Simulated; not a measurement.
# Y8H16, r2SCAN: a self-consistent calculation at fixed positions

Program: an electronic-structure code (development build), plane waves with its own PAW datasets. The cell is a slab in vacuum. It was generated, and needn't be a real material.

## Input

Lengths are in Å, energies in eV and positions fractional. Keys for the starting density, mixing and convergence are left out.

```yaml
crystal:
  lattice:
    - [3.69935, 0.0, 0.0]
    - [1.850558, -3.207768, 0.0]
    - [0.0, 0.0, 31.854824]
  atoms:
    - { symbol: "Y", position: [0.098226, 0.15127, 0.053544] }
    - { symbol: "Y", position: [0.484612, 0.455973, 0.139023] }
    - { symbol: "Y", position: [0.834933, 0.83364, 0.233757] }
    - { symbol: "Y", position: [0.229915, 0.129365, 0.334838] }
    - { symbol: "Y", position: [0.473197, 0.548826, 0.423877] }
    - { symbol: "Y", position: [0.76525, 0.888479, 0.51858] }
    - { symbol: "Y", position: [0.060508, 0.242433, 0.614067] }
    - { symbol: "Y", position: [0.566177, 0.513132, 0.715669] }
    - { symbol: H, position: [0.482676, 0.517246, 0.074374] }
    - { symbol: H, position: [0.796335, 0.883726, 0.161038] }
    - { symbol: H, position: [0.133727, 0.224166, 0.260025] }
    - { symbol: H, position: [0.583931, 0.399022, 0.351414] }
    - { symbol: H, position: [0.885234, 0.856405, 0.452604] }
    - { symbol: H, position: [0.184492, 0.122461, 0.548849] }
    - { symbol: H, position: [0.433707, 0.62719, 0.646098] }
    - { symbol: H, position: [0.868269, 0.760677, 0.72551] }
    - { symbol: H, position: [0.877409, 0.70428, 0.029189] }
    - { symbol: H, position: [0.175108, 0.295677, 0.127762] }
    - { symbol: H, position: [0.464737, 0.533592, 0.194794] }
    - { symbol: H, position: [0.791022, 0.81627, 0.311355] }
    - { symbol: H, position: [0.153772, 0.133333, 0.39436] }
    - { symbol: H, position: [0.538381, 0.509842, 0.497369] }
    - { symbol: H, position: [0.753802, 0.948867, 0.588885] }
    - { symbol: H, position: [0.223402, 0.054293, 0.680245] }
kpoints:
  mp_grid: { grid: [6, 6, 1], shift: [0.0, 0.0, 0.0] }
magnetization:
  spin_polarized: false
scf:
  occupations: { method: fermi_dirac }
  lower_state_search: "off"
hamiltonian:
  pseudopotentials: { kind: paw }
  xc: r2scan
basis:
  ecutwfc: 500
```

## Result

- Free energy: -31144.4030 eV per cell, -1297.6835 eV per atom (its zero depends on the PAW datasets)
- Energy extrapolated to zero smearing: -31144.2925 eV per cell
- Valence electrons: 104
- k-points at the start of the run: 20
- Spin: not polarised

Electrons near each atom are the smooth valence density's integral over a sphere (radii in Å: Y 1.40, H 0.66). The spheres may overlap, only waves up to 11 Å⁻¹ are summed, and the values aren't ionic charges.

| Atom | Electrons |
|---|---|
| Y 1 | 8.90 |
| Y 2 | 9.32 |
| Y 3 | 8.79 |
| Y 4 | 8.99 |
| Y 5 | 8.85 |
| Y 6 | 8.90 |
| Y 7 | 8.86 |
| Y 8 | 8.92 |
| H 9 | 0.73 |
| H 10 | 0.71 |
| H 11 | 0.68 |
| H 12 | 0.71 |
| H 13 | 0.70 |
| H 14 | 0.70 |
| H 15 | 0.67 |
| H 16 | 0.74 |
| H 17 | 0.70 |
| H 18 | 0.82 |
| H 19 | 0.73 |
| H 20 | 0.70 |
| H 21 | 0.74 |
| H 22 | 0.71 |
| H 23 | 0.70 |
| H 24 | 0.68 |

Long-wave Fourier components of the smooth valence density, as the integral over the cell of the density times exp(-iG·r), in electrons:

| h k l | d, Å | Re | Im |
|---|---|---|---|
| 0 0 1 | 31.855 | -21.5 | -21.4 |
| 0 0 2 | 15.927 | -1.09 | -22.6 |
| 0 0 3 | 10.618 | 5.50 | -11.9 |
| 0 0 4 | 7.964 | -1.78 | -0.77 |
| 0 0 5 | 6.371 | -5.78 | -0.74 |
| 0 0 6 | 5.309 | -3.74 | -10.4 |
| 0 0 7 | 4.551 | 1.17 | -6.17 |
| 0 0 8 | 3.982 | 3.32 | 3.76 |
| 0 0 9 | 3.539 | -8.56 | -2.70 |
| 0 1 0 | 3.208 | -1.69 | -3.89 |
| 1 1 0 | 3.205 | 3.72 | -6.70 |
| 1 0 0 | 3.204 | -2.12 | 0.97 |
| 0 1 1 | 3.192 | -1.99 | -7.04 |
| 0 1 -1 | 3.192 | -3.53 | 0.93 |

This state isn't known to be the ground state.
